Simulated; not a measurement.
# Co10Tb2, PBE: a self-consistent calculation at fixed positions

Program: an electronic-structure code (development build), plane waves with its own PAW datasets. The cell is strained, with displaced atoms. It was generated, and needn't be a real material.

## Input

Lengths are in Å, energies in eV and positions fractional. Keys for the starting density, mixing and convergence are left out.

```yaml
crystal:
  lattice:
    - [5.042564, 0.007926, -0.042342]
    - [-2.514418, 4.283467, 0.112017]
    - [-0.068165, 0.168874, 8.113945]
  atoms:
    - { symbol: Co, position: [0.361116, 0.674207, 0.017926] }
    - { symbol: Co, position: [0.32555, 0.707831, 0.499723] }
    - { symbol: Co, position: [0.662867, 0.351202, 0.002247] }
    - { symbol: Co, position: [0.674671, 0.315555, 0.481214] }
    - { symbol: Co, position: [0.461619, 0.985112, 0.255281] }
    - { symbol: Co, position: [0.490879, 0.001804, 0.747287] }
    - { symbol: Co, position: [0.469634, 0.503179, 0.239839] }
    - { symbol: Co, position: [0.510183, 0.476482, 0.74758] }
    - { symbol: Co, position: [0.986057, 0.48565, 0.252519] }
    - { symbol: Co, position: [0.957016, 0.500642, 0.752456] }
    - { symbol: Tb, position: [0.973028, 0.979073, 0.985499] }
    - { symbol: Tb, position: [0.971956, 0.969212, 0.490405] }
kpoints:
  mp_grid: { grid: [4, 4, 3], shift: [0.0, 0.5, 0.5] }
magnetization:
  spin_polarized: false
scf:
  occupations: { method: fermi_dirac }
  lower_state_search: "off"
hamiltonian:
  pseudopotentials: { kind: paw }
  xc: pbe
basis:
  ecutwfc: 420
```

## Result

- Free energy: -71136.9363 eV per cell, -5928.0780 eV per atom (its zero depends on the PAW datasets)
- Energy extrapolated to zero smearing: -71135.7602 eV per cell
- Valence electrons: 208
- k-points at the start of the run: 24
- Spin: not polarised

Electrons near each atom are the smooth valence density's integral over a sphere (radii in Å: Co 1.39, Tb 1.40). The spheres may overlap, only waves up to 11 Å⁻¹ are summed, and the values aren't ionic charges.

| Atom | Electrons |
|---|---|
| Co 1 | 16.86 |
| Co 2 | 16.79 |
| Co 3 | 16.81 |
| Co 4 | 16.85 |
| Co 5 | 16.92 |
| Co 6 | 16.79 |
| Co 7 | 16.97 |
| Co 8 | 16.81 |
| Co 9 | 16.87 |
| Co 10 | 16.81 |
| Tb 11 | 16.95 |
| Tb 12 | 16.94 |

Long-wave Fourier components of the smooth valence density, as its integral over the cell times exp(-iG·r), in electrons:

| h k l | d, Å | Re | Im |
|---|---|---|---|
| 0 0 1 | 8.108 | -0.07 | -3.42 |
| 1 0 0 | 4.353 | -30.5 | 5.36 |
| 1 -1 0 | 4.339 | -31.0 | -8.29 |
| 0 1 0 | 4.285 | -25.2 | 4.74 |
| 0 0 2 | 4.054 | -1.20 | 3.17 |
| 1 -1 -1 | 3.884 | 1.28 | -0.38 |
| 0 1 1 | 3.856 | -4.52 | 1.59 |
| 1 0 1 | 3.846 | -11.8 | 2.47 |
| 1 0 -1 | 3.824 | 4.77 | 0.08 |
| 1 -1 1 | 3.770 | 18.3 | 4.76 |
| 0 1 -1 | 3.724 | -8.92 | -2.51 |
| 1 -1 -2 | 3.016 | 16.7 | 5.35 |
| 0 1 2 | 3.009 | 30.6 | 12.5 |
| 1 0 2 | 2.977 | 16.3 | 12.2 |

This state isn't known to be the ground state.
